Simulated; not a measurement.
# Zn4Pd2O8, PBE: a self-consistent calculation at fixed positions

Program: an electronic-structure code (development build), plane waves with its own PAW datasets. The cell is strained, with displaced atoms. It was generated, and needn't be a real material.

## Input

Lengths are in Å, energies in eV and positions fractional. Keys for the starting density, mixing and convergence are left out.

```yaml
crystal:
  lattice:
    - [-0.031123, 4.244969, 4.157188]
    - [4.214337, -0.093699, 4.219764]
    - [4.191266, 4.284474, -0.070628]
  atoms:
    - { symbol: Zn, position: [0.492927, 0.49153, 0.500646] }
    - { symbol: Zn, position: [0.992213, 0.481581, 0.507156] }
    - { symbol: Zn, position: [0.510814, 0.509176, 0.987828] }
    - { symbol: Zn, position: [0.500685, 0.00953, 0.488656] }
    - { symbol: Pd, position: [0.881432, 0.876651, 0.863565] }
    - { symbol: Pd, position: [0.124265, 0.133181, 0.127475] }
    - { symbol: O, position: [0.263733, 0.233476, 0.275687] }
    - { symbol: O, position: [0.258854, 0.76407, 0.757568] }
    - { symbol: O, position: [0.263467, 0.253434, 0.738509] }
    - { symbol: O, position: [0.739283, 0.256385, 0.74795] }
    - { symbol: O, position: [0.771955, 0.25639, 0.228281] }
    - { symbol: O, position: [0.786272, 0.736782, 0.734007] }
    - { symbol: O, position: [0.271668, 0.753887, 0.234757] }
    - { symbol: O, position: [0.724571, 0.77046, 0.258242] }
kpoints:
  mp_grid: { grid: [4, 4, 4], shift: [0.0, 0.5, 0.5] }
magnetization:
  spin_polarized: false
scf:
  occupations: { method: fermi_dirac }
  lower_state_search: "off"
hamiltonian:
  pseudopotentials: { kind: paw }
  xc: pbe
basis:
  ecutwfc: 420
```

## Result

- Free energy: -31748.2898 eV per cell, -2267.7350 eV per atom (its zero depends on the PAW datasets)
- Energy extrapolated to zero smearing: -31748.1662 eV per cell
- Valence electrons: 132
- k-points at the start of the run: 32
- Spin: not polarised

Electrons near each atom are the smooth valence density's integral over a sphere (radii in Å: Zn 1.40, Pd 1.40, O 0.95). The spheres may overlap, only waves up to 11 Å⁻¹ are summed, and the values aren't ionic charges.

| Atom | Electrons |
|---|---|
| Zn 1 | 11.56 |
| Zn 2 | 11.56 |
| Zn 3 | 11.52 |
| Zn 4 | 11.79 |
| Pd 5 | 18.22 |
| Pd 6 | 18.33 |
| O 7 | 5.71 |
| O 8 | 5.69 |
| O 9 | 5.68 |
| O 10 | 5.70 |
| O 11 | 5.77 |
| O 12 | 5.74 |
| O 13 | 5.64 |
| O 14 | 5.63 |

Long-wave Fourier components of the smooth valence density, as its integral over the cell times exp(-iG·r), in electrons:

| h k l | d, Å | Re | Im |
|---|---|---|---|
| 0 1 0 | 4.976 | 1.15 | -2.39 |
| 0 0 1 | 4.941 | -0.97 | 1.21 |
| 1 0 0 | 4.881 | -0.12 | 0.17 |
| 1 1 1 | 4.833 | -0.79 | 0.20 |
| 1 0 1 | 4.310 | -0.46 | 2.62 |
| 1 1 0 | 4.222 | -0.05 | -2.54 |
| 0 1 1 | 4.218 | -1.69 | -0.01 |
| 0 1 -1 | 3.064 | 22.8 | 4.42 |
| 1 -1 0 | 3.034 | 22.6 | -0.69 |
| 1 1 2 | 2.995 | -22.6 | -1.47 |
| 1 0 -1 | 2.987 | 22.6 | -1.71 |
| 1 2 1 | 2.981 | -22.1 | 2.97 |
| 2 1 1 | 2.970 | -23.1 | 0.59 |
| 1 -1 1 | 2.620 | 30.6 | 1.58 |

This state isn't known to be the ground state.
